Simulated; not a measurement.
# NaHoO2, r2SCAN: a self-consistent calculation at fixed positions

Program: an electronic-structure code (development build), plane waves with its own PAW datasets. The cell is a known structure type with other elements put in, at an estimated volume. It was generated, and needn't be a real material.

## Input

Lengths are in Å, energies in eV and positions fractional. Keys for the starting density, mixing and convergence are left out.

```yaml
crystal:
  lattice:
    - [3.274291, 0.0, 0.0]
    - [-1.637145, 2.835623, 0.0]
    - [0.0, -1.890412, 5.608831]
  atoms:
    - { symbol: Na, position: [0.5, 0.0, 0.5] }
    - { symbol: Ho, position: [0.0, 0.0, 0.0] }
    - { symbol: O, position: [0.262, 0.524, 0.786] }
    - { symbol: O, position: [0.738, 0.476, 0.214] }
kpoints:
  mp_grid: { grid: [6, 7, 3], shift: [0.0, 0.5, 0.5] }
magnetization:
  spin_polarized: false
scf:
  occupations: { method: cold, width: 0.0284 }
hamiltonian:
  pseudopotentials: { kind: paw }
  xc: r2scan
basis:
  ecutwfc: 500
```

## Result

- Free energy: -13959.5432 eV per cell, -3489.8858 eV per atom (its zero depends on the PAW datasets)
- Energy extrapolated to zero smearing: -13959.5438 eV per cell
- Valence electrons: 42
- k-points at the start of the run: 64
- Spin: not polarised

Electrons near each atom are the smooth valence density's integral over a sphere (radii in Å: Na 1.40, Ho 1.40, O 0.95). The spheres may overlap, only waves up to 11 Å⁻¹ are summed, and the values aren't ionic charges.

| Atom | Electrons |
|---|---|
| Na 1 | 8.38 |
| Ho 2 | 19.23 |
| O 3 | 5.74 |
| O 4 | 5.74 |

Long-wave Fourier components of the smooth valence density, as its integral over the cell times exp(-iG·r), in electrons:

| h k l | d, Å | Re | Im |
|---|---|---|---|
| 0 0 1 | 5.609 | 12.5 | 0.00 |
| 0 0 2 | 2.804 | 11.5 | 0.00 |
| 0 1 -1 | 2.796 | 5.70 | 0.00 |
| 1 0 0 | 2.796 | 5.70 | 0.00 |
| 1 -1 0 | 2.796 | 5.70 | 0.00 |
| 0 1 0 | 2.687 | 10.5 | 0.00 |
| 1 0 -1 | 2.687 | 10.5 | 0.00 |
| 1 -1 1 | 2.687 | 10.5 | 0.00 |
| 1 -1 -1 | 2.351 | 24.2 | 0.00 |
| 0 1 -2 | 2.351 | 24.2 | 0.00 |
| 1 0 1 | 2.351 | 24.2 | 0.00 |
| 0 1 1 | 2.168 | 2.10 | 0.00 |
| 1 -1 2 | 2.168 | 2.08 | 0.00 |
| 1 0 -2 | 2.168 | 2.08 | 0.00 |

This state isn't known to be the ground state.
